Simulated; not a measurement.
# F6Mo2, r2SCAN: a self-consistent calculation at fixed positions

Program: an electronic-structure code (development build), plane waves with its own PAW datasets. The cell is a slab in vacuum. It was generated, and needn't be a real material.

## Input

Lengths are in Å, energies in eV and positions fractional. Keys for the starting density, mixing and convergence are left out.

```yaml
crystal:
  lattice:
    - [5.116293, 0.0, 0.0]
    - [-0.098875, -5.793004, 0.0]
    - [0.0, 0.0, 15.06364]
  atoms:
    - { symbol: F, position: [0.464759, 0.936882, 0.115745], spin: 0.0 }
    - { symbol: F, position: [0.999401, 0.102708, 0.192895], spin: 0.0 }
    - { symbol: F, position: [0.973551, 0.819002, 0.036058], spin: 0.0 }
    - { symbol: F, position: [0.855699, 0.315852, 0.039951], spin: 0.0 }
    - { symbol: F, position: [0.770138, 0.605249, 0.187876], spin: 0.0 }
    - { symbol: F, position: [0.339954, 0.42461, 0.113957], spin: 0.0 }
    - { symbol: Mo, position: [0.163582, 0.145871, 0.083193], spin: 2.0 }
    - { symbol: Mo, position: [0.643432, 0.672244, 0.081063], spin: -2.0 }
kpoints:
  mp_grid: { grid: [4, 3, 1], shift: [0.5, 0.5, 0.0] }
magnetization:
  spin_polarized: true
scf:
  occupations: { method: fermi_dirac }
hamiltonian:
  pseudopotentials: { kind: paw }
  xc: r2scan
basis:
  ecutwfc: 500
```

## Result

- Free energy: -14792.9777 eV per cell, -1849.1222 eV per atom (its zero depends on the PAW datasets)
- Energy extrapolated to zero smearing: -14792.9776 eV per cell
- Valence electrons: 70
- k-points at the start of the run: 6
- Spin: collinear
- Total spin moment of the cell: about 0.0 μB

Electrons near each atom are the smooth valence density's integral over a sphere (radii in Å: F 0.96, Mo 1.40). The spheres may overlap, only waves up to 11 Å⁻¹ are summed, and the values aren't ionic charges. The spin moments are the program's own, from other spheres that don't overlap.

| Atom | Electrons | Spin moment, μB |
|---|---|---|
| F 1 | 6.84 | -0.03 |
| F 2 | 6.73 | 0.09 |
| F 3 | 6.76 | -0.03 |
| F 4 | 6.75 | 0.05 |
| F 5 | 6.79 | -0.12 |
| F 6 | 6.81 | 0.03 |
| Mo 7 | 13.02 | 1.38 |
| Mo 8 | 13.13 | -1.23 |

Long-wave Fourier components of the smooth valence density, as the integral over the cell of the density times exp(-iG·r), in electrons:

| h k l | d, Å | Re | Im |
|---|---|---|---|
| 0 0 1 | 15.064 | 52.4 | -38.9 |
| 0 0 2 | 7.532 | 16.3 | -50.1 |
| 0 1 0 | 5.793 | 1.95 | 0.51 |
| 0 1 1 | 5.407 | 1.31 | -0.48 |
| 0 1 -1 | 5.407 | 1.44 | 1.76 |
| 1 0 0 | 5.115 | 7.08 | 5.12 |
| 0 0 3 | 5.021 | -8.65 | -35.1 |
| 1 0 1 | 4.844 | 6.99 | 0.40 |
| 1 0 -1 | 4.844 | 2.07 | 5.08 |
| 0 1 2 | 4.592 | 0.51 | -0.54 |
| 0 1 -2 | 4.592 | 0.19 | 2.02 |
| 1 0 2 | 4.232 | 1.82 | 0.77 |
| 1 0 -2 | 4.232 | 2.06 | -1.12 |
| 1 -1 0 | 3.867 | 23.1 | -0.32 |

This state isn't known to be the ground state.
